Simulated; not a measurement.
# B2Ni4P8, a composed functional: a self-consistent calculation at fixed positions

Program: an electronic-structure code (development build), plane waves with its own PAW datasets. The cell is a known structure type with other elements put in, then strained and with its atoms displaced. It was generated, and needn't be a real material.

## Input

Lengths are in Å, energies in eV and positions fractional. Keys for the starting density, mixing and convergence are left out.

```yaml
crystal:
  lattice:
    - [-4.960937, -0.045205, -0.054004]
    - [2.579045, 0.121671, 8.571472]
    - [2.522079, 4.521346, 0.076959]
  atoms:
    - { symbol: B, position: [0.605783, 0.250089, 0.236131] }
    - { symbol: B, position: [0.35861, 0.744762, 0.735702] }
    - { symbol: Ni, position: [0.004876, 0.005377, 0.261902] }
    - { symbol: Ni, position: [0.24288, 0.478093, 0.272264] }
    - { symbol: Ni, position: [0.996031, 0.993774, 0.763413] }
    - { symbol: Ni, position: [0.768908, 0.508859, 0.75317] }
    - { symbol: P, position: [0.312999, 0.129007, 0.633642] }
    - { symbol: P, position: [0.789466, 0.128696, 0.855604] }
    - { symbol: P, position: [0.059858, 0.359658, 0.866671] }
    - { symbol: P, position: [0.316468, 0.354436, 0.636666] }
    - { symbol: P, position: [0.656312, 0.859137, 0.372999] }
    - { symbol: P, position: [0.186613, 0.861986, 0.134679] }
    - { symbol: P, position: [0.974265, 0.649038, 0.146631] }
    - { symbol: P, position: [0.67116, 0.635697, 0.352352] }
kpoints:
  mp_grid: { grid: [4, 2, 4], shift: [0.5, 0.5, 0.5] }
magnetization:
  spin_polarized: false
scf:
  occupations: { method: cold, width: 0.0185 }
  lower_state_search: "off"
hamiltonian:
  pseudopotentials: { kind: paw }
  xc: { exchange: { pbe: 0.2, rpbe: 0.8 }, correlation: pbe }
basis:
  ecutwfc: 420
```

## Result

- Free energy: -29744.9059 eV per cell, -2124.6361 eV per atom (its zero depends on the PAW datasets)
- Energy extrapolated to zero smearing: -29744.9061 eV per cell
- Valence electrons: 118
- k-points at the start of the run: 16
- Spin: not polarised

Electrons near each atom are the smooth valence density's integral over a sphere (radii in Å: B 1.15, Ni 1.38, P 1.39). The spheres may overlap, only waves up to 11 Å⁻¹ are summed, and the values aren't ionic charges.

| Atom | Electrons |
|---|---|
| B 1 | 1.96 |
| B 2 | 1.98 |
| Ni 3 | 18.71 |
| Ni 4 | 18.81 |
| Ni 5 | 18.88 |
| Ni 6 | 18.61 |
| P 7 | 5.88 |
| P 8 | 5.56 |
| P 9 | 5.37 |
| P 10 | 5.79 |
| P 11 | 5.52 |
| P 12 | 5.93 |
| P 13 | 5.48 |
| P 14 | 5.49 |

Long-wave Fourier components of the smooth valence density, as its integral over the cell times exp(-iG·r), in electrons:

| h k l | d, Å | Re | Im |
|---|---|---|---|
| 0 1 0 | 8.541 | 0.81 | -0.96 |
| 0 0 1 | 4.497 | -1.96 | 0.05 |
| 1 -1 -1 | 4.271 | -31.6 | -0.51 |
| 0 2 0 | 4.271 | 53.5 | 2.45 |
| 1 0 -1 | 4.209 | 32.5 | 1.20 |
| 1 -1 0 | 4.188 | 31.4 | -0.24 |
| 1 0 0 | 4.171 | 32.9 | -1.33 |
| 0 1 1 | 4.017 | 7.29 | 0.39 |
| 0 1 -1 | 3.943 | -3.37 | 0.07 |
| 1 -2 -1 | 3.522 | 23.5 | -1.63 |
| 1 -2 0 | 3.451 | 21.8 | 0.54 |
| 1 1 0 | 3.423 | 20.1 | 0.43 |
| 1 1 -1 | 3.420 | -21.8 | -1.05 |
| 0 2 1 | 3.132 | 1.77 | 0.68 |

This state isn't known to be the ground state.
